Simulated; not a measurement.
# Cs4Zr3Cu4Se12, a composed functional: a self-consistent calculation at fixed positions

Program: an electronic-structure code (development build), plane waves with its own PAW datasets. The cell is a crystal's, with a point defect. It was generated, and needn't be a real material.

## Input

Lengths are in Å, energies in eV and positions fractional. Keys for the starting density, mixing and convergence are left out.

```yaml
crystal:
  lattice:
    - [7.692716, -0.019414, 0.001084]
    - [1.942878, -7.874547, -0.005783]
    - [3.844939, -0.017515, -10.086344]
  atoms:
    - { symbol: Cs, position: [0.500478, 0.524426, 0.749279] }
    - { symbol: Cs, position: [0.996329, 0.513764, 0.76781] }
    - { symbol: Cs, position: [0.012591, 0.463204, 0.250907] }
    - { symbol: Cs, position: [0.499527, 0.494948, 0.25272] }
    - { symbol: Zr, position: [0.484734, 0.00699, 0.003541] }
    - { symbol: Zr, position: [0.224114, 0.999922, 0.51431] }
    - { symbol: Zr, position: [0.744787, 0.006014, 0.493328] }
    - { symbol: Cu, position: [0.354397, 0.066726, 0.74432] }
    - { symbol: Cu, position: [0.856276, 0.066115, 0.754818] }
    - { symbol: Cu, position: [0.153358, 0.90458, 0.256615] }
    - { symbol: Cu, position: [0.635198, 0.926885, 0.24517] }
    - { symbol: Se, position: [0.224257, 0.249527, 0.951521] }
    - { symbol: Se, position: [0.706789, 0.215517, 0.957369] }
    - { symbol: Se, position: [0.091019, 0.789095, 0.445312] }
    - { symbol: Se, position: [0.597019, 0.759065, 0.457267] }
    - { symbol: Se, position: [0.262382, 0.768416, 0.048786] }
    - { symbol: Se, position: [0.785649, 0.767261, 0.044986] }
    - { symbol: Se, position: [0.417789, 0.238147, 0.521498] }
    - { symbol: Se, position: [0.907517, 0.239595, 0.549425] }
    - { symbol: Se, position: [0.143971, 0.899498, 0.749807] }
    - { symbol: Se, position: [0.669328, 0.886589, 0.746114] }
    - { symbol: Se, position: [0.341672, 0.129921, 0.243262] }
    - { symbol: Se, position: [0.870438, 0.114407, 0.246924] }
kpoints:
  mp_grid: { grid: [3, 3, 2], shift: [0.5, 0.5, 0.0] }
magnetization:
  spin_polarized: false
scf:
  occupations: { method: gaussian, width: 0.1858 }
  lower_state_search: "off"
hamiltonian:
  pseudopotentials: { kind: paw }
  xc:
    exchange: { pbe: { weight: 1.0, kappa: 0.534, mu: 0.2296 } }
    correlation: lyp
total_charge: 1
basis:
  ecutwfc: 420
```

## Result

- Free energy: -127353.4791 eV per cell, -5537.1078 eV per atom (its zero depends on the PAW datasets)
- Energy extrapolated to zero smearing: -127353.3413 eV per cell
- Valence electrons: 339
- k-points at the start of the run: 10
- Spin: not polarised

Electrons near each atom are the smooth valence density's integral over a sphere (radii in Å: Cs 1.40, Zr 1.40, Cu 1.40, Se 1.40). The spheres may overlap, only waves up to 11 Å⁻¹ are summed, and the values aren't ionic charges.

| Atom | Electrons |
|---|---|
| Cs 1 | 6.68 |
| Cs 2 | 6.68 |
| Cs 3 | 6.71 |
| Cs 4 | 6.70 |
| Zr 5 | 10.01 |
| Zr 6 | 10.08 |
| Zr 7 | 10.00 |
| Cu 8 | 18.53 |
| Cu 9 | 18.84 |
| Cu 10 | 18.92 |
| Cu 11 | 18.51 |
| Se 12 | 14.96 |
| Se 13 | 14.99 |
| Se 14 | 15.44 |
| Se 15 | 15.08 |
| Se 16 | 14.93 |
| Se 17 | 14.92 |
| Se 18 | 15.09 |
| Se 19 | 15.13 |
| Se 20 | 15.22 |
| Se 21 | 15.20 |
| Se 22 | 15.17 |
| Se 23 | 15.01 |

Long-wave Fourier components of the smooth valence density, as its integral over the cell times exp(-iG·r), in electrons:

| h k l | d, Å | Re | Im |
|---|---|---|---|
| 0 0 1 | 10.087 | -10.3 | -2.51 |
| 0 1 0 | 7.870 | 125 | 0.16 |
| 1 0 0 | 7.002 | -5.86 | -2.38 |
| 1 0 1 | 6.999 | -14.3 | 0.84 |
| 0 1 1 | 6.209 | 12.0 | 2.87 |
| 0 1 -1 | 6.200 | -32.2 | -2.87 |
| 1 1 1 | 5.944 | -13.7 | 6.48 |
| 1 1 0 | 5.942 | -5.96 | 3.72 |
| 0 0 2 | 5.043 | -26.5 | 1.72 |
| 1 0 -1 | 4.998 | -3.00 | -3.15 |
| 1 0 2 | 4.994 | -11.2 | 3.43 |
| 1 -1 0 | 4.726 | -2.76 | -2.32 |
| 1 -1 1 | 4.723 | -13.8 | 4.67 |
| 1 1 2 | 4.567 | -15.8 | 7.26 |

This state isn't known to be the ground state.
